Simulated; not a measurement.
# Co4Si4Y2, a composed functional: a self-consistent calculation at fixed positions

Program: an electronic-structure code (development build), plane waves with its own PAW datasets. The cell is a known structure type with other elements put in, at an estimated volume. It was generated, and needn't be a real material.

## Input

Lengths are in Å, energies in eV and positions fractional. Keys for the starting density, mixing and convergence are left out.

```yaml
crystal:
  lattice:
    - [0.0, 4.931113, 3.066814]
    - [0.0, -4.931113, 3.066814]
    - [5.776341, 0.0, -3.066814]
  atoms:
    - { symbol: Co, position: [0.74763, 0.49763, 0.99526] }
    - { symbol: Co, position: [0.00237, 0.75237, 0.50474] }
    - { symbol: Co, position: [0.25237, 0.50237, 0.00474] }
    - { symbol: Co, position: [0.99763, 0.24763, 0.49526] }
    - { symbol: Si, position: [0.696, 0.804, 0.25] }
    - { symbol: Si, position: [0.054, 0.446, 0.25] }
    - { symbol: Si, position: [0.304, 0.196, 0.75] }
    - { symbol: Si, position: [0.946, 0.554, 0.75] }
    - { symbol: "Y", position: [0.375, 0.125, 0.25] }
    - { symbol: "Y", position: [0.625, 0.875, 0.75] }
kpoints:
  mp_grid: { grid: [2, 2, 2], shift: [0, 0, 0] }
magnetization:
  spin_polarized: false
scf:
  occupations: { method: fermi_dirac, width: 0.0169 }
hamiltonian:
  pseudopotentials: { kind: paw }
  xc:
    exchange: pbe
    correlation: pbe
    exx: [{ coeff: 0.215, omega: 0.705 }, { coeff: 0.068 }]
basis:
  ecutwfc: 420
```

## Result

The hybrid ran on the mesh above. Its free energy and density were then corrected to a 4×4×3 mesh, by adding the change that a PBE run showed between the two meshes.

- Free energy: -30748.2018 eV per cell, -3074.8202 eV per atom (its zero depends on the PAW datasets)
- Valence electrons: 106
- k-points at the start of the run: 5
- Spin: not polarised

Electrons near each atom are the smooth valence density's integral over a sphere (radii in Å: Co 1.39, Si 1.40, Y 1.40). The spheres may overlap, only waves up to 11 Å⁻¹ are summed, and the values aren't ionic charges.

| Atom | Electrons |
|---|---|
| Co 1 | 17.14 |
| Co 2 | 17.14 |
| Co 3 | 17.14 |
| Co 4 | 17.14 |
| Si 5 | 3.69 |
| Si 6 | 3.69 |
| Si 7 | 3.69 |
| Si 8 | 3.69 |
| Y 9 | 8.68 |
| Y 10 | 8.68 |

Long-wave Fourier components of the smooth valence density, as its integral over the cell times exp(-iG·r), in electrons:

| h k l | d, Å | Re | Im |
|---|---|---|---|
| 0 1 0 | 4.748 | -21.6 | 0.00 |
| 0 1 -1 | 4.748 | -21.6 | 0.00 |
| 1 0 0 | 4.748 | 21.6 | 0.00 |
| 1 0 -1 | 4.748 | -21.6 | 0.00 |
| 1 -1 1 | 3.750 | -6.75 | 0.00 |
| 1 -1 -1 | 3.750 | 6.75 | 0.00 |
| 0 1 1 | 3.096 | -33.2 | 0.00 |
| 0 1 -2 | 3.096 | -33.2 | 0.00 |
| 1 0 1 | 3.096 | -33.2 | 0.00 |
| 1 0 -2 | 3.096 | 33.2 | 0.00 |
| 0 0 2 | 2.888 | 35.8 | 0.00 |
| 1 -2 0 | 2.810 | -15.1 | 0.00 |
| 1 -2 1 | 2.810 | 15.1 | 0.00 |
| 2 -1 0 | 2.810 | 15.1 | 0.00 |

This state isn't known to be the ground state.
